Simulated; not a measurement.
# Mg4La2, r2SCAN: a self-consistent calculation at fixed positions

Program: an electronic-structure code (development build), plane waves with its own PAW datasets. The cell matches entry 1538204 of the Crystallography Open Database, at 1.029 times its volume per atom.

## Input

Lengths are in Å, energies in eV and positions fractional. Keys for the starting density, mixing and convergence are left out.

```yaml
crystal:
  lattice:
    - [0.0, 4.435359, 4.435359]
    - [4.435359, 0.0, 4.435359]
    - [4.435359, 4.435359, 0.0]
  atoms:
    - { symbol: Mg, position: [0.625, 0.625, 0.625] }
    - { symbol: Mg, position: [0.125, 0.625, 0.625] }
    - { symbol: Mg, position: [0.625, 0.625, 0.125] }
    - { symbol: Mg, position: [0.625, 0.125, 0.625] }
    - { symbol: La, position: [0.0, 0.0, 0.0] }
    - { symbol: La, position: [0.25, 0.25, 0.25] }
kpoints:
  mp_grid: { grid: [4, 4, 4], shift: [0.0, 0.0, 0.0] }
magnetization:
  spin_polarized: false
scf:
  occupations: { method: fermi_dirac, width: 0.0152 }
  lower_state_search: "off"
hamiltonian:
  pseudopotentials: { kind: paw }
  xc: r2scan
basis:
  ecutwfc: 500
```

## Result

- Free energy: -20235.8077 eV per cell, -3372.6346 eV per atom (its zero depends on the PAW datasets)
- Energy extrapolated to zero smearing: -20235.8044 eV per cell
- Valence electrons: 62
- k-points at the start of the run: 8
- Spin: not polarised

Electrons near each atom are the smooth valence density's integral over a sphere (radii in Å: Mg 1.40, La 1.40). The spheres may overlap, only waves up to 11 Å⁻¹ are summed, and the values aren't ionic charges.

| Atom | Electrons |
|---|---|
| Mg 1 | 8.89 |
| Mg 2 | 8.89 |
| Mg 3 | 8.89 |
| Mg 4 | 8.89 |
| La 5 | 8.15 |
| La 6 | 8.15 |

Long-wave Fourier components of the smooth valence density, as its integral over the cell times exp(-iG·r), in electrons:

| h k l | d, Å | Re | Im |
|---|---|---|---|
| 0 0 1 | 5.122 | -4.82 | 4.82 |
| 0 1 0 | 5.122 | -4.82 | 4.82 |
| 1 0 0 | 5.122 | -4.82 | 4.82 |
| 1 1 1 | 5.122 | -4.82 | -4.82 |
| 0 1 -1 | 3.136 | 8.32 | 0.00 |
| 1 0 -1 | 3.136 | 8.32 | 0.00 |
| 1 1 2 | 3.136 | 8.32 | 0.00 |
| 1 -1 0 | 3.136 | 8.32 | 0.00 |
| 1 2 1 | 3.136 | 8.32 | 0.00 |
| 2 1 1 | 3.136 | 8.32 | 0.00 |
| 0 1 2 | 2.675 | 12.7 | 12.7 |
| 0 2 1 | 2.675 | 12.7 | 12.7 |
| 1 0 2 | 2.675 | 12.7 | 12.7 |
| 1 1 -1 | 2.675 | 12.7 | -12.7 |

This state isn't known to be the ground state.
